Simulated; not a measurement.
# Au4I12Cs4, a composed functional: a self-consistent calculation at fixed positions

Program: an electronic-structure code (development build), plane waves with its own PAW datasets. The cell is strained, with displaced atoms. It was generated, and needn't be a real material.

## Input

Lengths are in Å, energies in eV and positions fractional. Keys for the starting density, mixing and convergence are left out.

```yaml
crystal:
  lattice:
    - [-4.044067, 4.029393, 6.013021]
    - [8.068957, 0.079798, -0.067806]
    - [4.203664, 12.009405, -5.849717]
  atoms:
    - { symbol: Au, position: [0.989487, 0.986675, 0.006416] }
    - { symbol: Au, position: [0.494838, 0.988225, 0.500465] }
    - { symbol: Au, position: [0.240761, 0.500614, 0.25173] }
    - { symbol: Au, position: [0.750192, 0.500191, 0.749756] }
    - { symbol: I, position: [0.118981, 0.234428, 0.115796] }
    - { symbol: I, position: [0.611726, 0.224496, 0.614549] }
    - { symbol: I, position: [0.123709, 0.777742, 0.109877] }
    - { symbol: I, position: [0.616368, 0.780843, 0.607123] }
    - { symbol: I, position: [0.395272, 0.775237, 0.381696] }
    - { symbol: I, position: [0.888806, 0.770623, 0.892624] }
    - { symbol: I, position: [0.383511, 0.218692, 0.384576] }
    - { symbol: I, position: [0.884778, 0.219663, 0.888551] }
    - { symbol: I, position: [0.073981, 0.711804, 0.646292] }
    - { symbol: I, position: [0.57082, 0.715072, 0.140805] }
    - { symbol: I, position: [0.430537, 0.287844, 0.85389] }
    - { symbol: I, position: [0.917857, 0.279659, 0.356159] }
    - { symbol: Cs, position: [0.121857, 0.247915, 0.623131] }
    - { symbol: Cs, position: [0.623628, 0.244334, 0.126859] }
    - { symbol: Cs, position: [0.38257, 0.756476, 0.866056] }
    - { symbol: Cs, position: [0.872907, 0.751083, 0.377472] }
kpoints:
  mp_grid: { grid: [3, 3, 2], shift: [0.0, 0.5, 0.5] }
magnetization:
  spin_polarized: false
scf:
  occupations: { method: gaussian, width: 0.1057 }
  lower_state_search: "off"
hamiltonian:
  pseudopotentials: { kind: paw }
  xc: { exchange: r2scan, correlation: pbesol }
basis:
  ecutwfc: 500
```

## Result

- Free energy: -165963.2636 eV per cell, -8298.1632 eV per atom (its zero depends on the PAW datasets)
- Energy extrapolated to zero smearing: -165963.2636 eV per cell
- Valence electrons: 316
- k-points at the start of the run: 9
- Spin: not polarised

Electrons near each atom are the smooth valence density's integral over a sphere (radii in Å: Au 1.40, I 1.40, Cs 1.40). The spheres may overlap, only waves up to 11 Å⁻¹ are summed, and the values aren't ionic charges.

| Atom | Electrons |
|---|---|
| Au 1 | 18.03 |
| Au 2 | 18.07 |
| Au 3 | 17.88 |
| Au 4 | 17.92 |
| I 5 | 15.12 |
| I 6 | 15.12 |
| I 7 | 15.18 |
| I 8 | 15.22 |
| I 9 | 15.15 |
| I 10 | 15.16 |
| I 11 | 15.16 |
| I 12 | 15.17 |
| I 13 | 15.19 |
| I 14 | 15.15 |
| I 15 | 15.19 |
| I 16 | 15.19 |
| Cs 17 | 6.68 |
| Cs 18 | 6.68 |
| Cs 19 | 6.68 |
| Cs 20 | 6.68 |

Long-wave Fourier components of the smooth valence density, as the integral over the cell of the density times exp(-iG·r), in electrons:

| h k l | d, Å | Re | Im |
|---|---|---|---|
| 0 0 1 | 13.164 | 0.20 | -1.41 |
| 1 0 0 | 7.156 | -1.21 | 1.14 |
| 0 1 1 | 6.936 | -1.21 | -0.32 |
| 1 -1 0 | 6.892 | -2.75 | 1.66 |
| 1 -1 -1 | 6.726 | 2.83 | -1.76 |
| 1 0 1 | 6.708 | 4.97 | -0.31 |
| 0 1 0 | 6.620 | 6.75 | 2.59 |
| 0 0 2 | 6.582 | 3.67 | -1.16 |
| 1 0 -1 | 5.937 | 104 | 0.80 |
| 0 1 2 | 5.744 | 100 | 4.58 |
| 1 -1 1 | 5.630 | 101 | -1.83 |
| 1 -1 -2 | 5.369 | 2.61 | 0.81 |
| 0 1 -1 | 5.243 | -0.99 | 2.10 |
| 1 0 2 | 5.237 | -1.28 | 1.97 |

This state isn't known to be the ground state.
